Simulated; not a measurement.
# BaMgAs6C2, HSE06: a self-consistent calculation at fixed positions

Program: an electronic-structure code (development build), plane waves with its own PAW datasets. The cell is a known structure type with other elements put in, at an estimated volume. It was generated, and needn't be a real material.

## Input

Lengths are in Å, energies in eV and positions fractional. Keys for the starting density, mixing and convergence are left out.

```yaml
crystal:
  lattice:
    - [3.074497, 5.325176, 0.0]
    - [-3.074497, 5.325176, 0.0]
    - [0.0, -3.550117, 6.853508]
  atoms:
    - { symbol: Ba, position: [0.5, 0.5, 0.5] }
    - { symbol: Mg, position: [0.0, 0.0, 0.0] }
    - { symbol: As, position: [0.11145, 0.11147, 0.77328] }
    - { symbol: As, position: [0.55036, 0.11145, 0.77328] }
    - { symbol: As, position: [0.11147, 0.55036, 0.77328] }
    - { symbol: As, position: [0.44964, 0.88853, 0.22672] }
    - { symbol: As, position: [0.88853, 0.88855, 0.22672] }
    - { symbol: As, position: [0.88855, 0.44964, 0.22672] }
    - { symbol: C, position: [0.2606, 0.2606, 0.7818] }
    - { symbol: C, position: [0.7394, 0.7394, 0.2182] }
kpoints:
  mp_grid: { grid: [2, 2, 2], shift: [0, 0, 0] }
magnetization:
  spin_polarized: false
scf:
  occupations: { method: fermi_dirac }
hamiltonian:
  pseudopotentials: { kind: paw }
  xc: hse06
basis:
  ecutwfc: 420
```

## Result

The hybrid ran on the mesh above. Its free energy and density were then corrected to a 4×4×3 mesh, by adding the change that a PBE run showed between the two meshes.

- Free energy: -37508.0023 eV per cell, -3750.8002 eV per atom (its zero depends on the PAW datasets)
- Valence electrons: 118
- k-points at the start of the run: 4
- Spin: not polarised

Electrons near each atom are the smooth valence density's integral over a sphere (radii in Å: Ba 1.40, Mg 1.40, As 1.40, C 1.06). The spheres may overlap, only waves up to 11 Å⁻¹ are summed, and the values aren't ionic charges.

| Atom | Electrons |
|---|---|
| Ba 1 | 7.33 |
| Mg 2 | 9.37 |
| As 3 | 14.90 |
| As 4 | 14.90 |
| As 5 | 14.90 |
| As 6 | 14.90 |
| As 7 | 14.90 |
| As 8 | 14.90 |
| C 9 | 5.61 |
| C 10 | 5.61 |

Long-wave Fourier components of the smooth valence density, as its integral over the cell times exp(-iG·r), in electrons:

| h k l | d, Å | Re | Im |
|---|---|---|---|
| 0 0 1 | 6.854 | 14.7 | 0.00 |
| 0 1 0 | 5.155 | 16.5 | 0.00 |
| 1 1 -1 | 5.155 | 16.5 | 0.00 |
| 1 0 0 | 5.155 | 16.5 | 0.00 |
| 0 1 -1 | 4.729 | -14.0 | 0.00 |
| 1 0 -1 | 4.729 | -14.0 | 0.00 |
| 1 1 0 | 4.729 | -14.0 | 0.00 |
| 0 1 1 | 3.698 | 41.6 | 0.00 |
| 1 1 -2 | 3.698 | 41.6 | 0.00 |
| 1 0 1 | 3.698 | 41.6 | 0.00 |
| 0 0 2 | 3.427 | -55.7 | 0.00 |
| 0 1 -2 | 3.255 | -15.9 | 0.00 |
| 1 0 -2 | 3.255 | -15.9 | 0.00 |
| 1 1 1 | 3.255 | -15.9 | 0.00 |

This state isn't known to be the ground state.
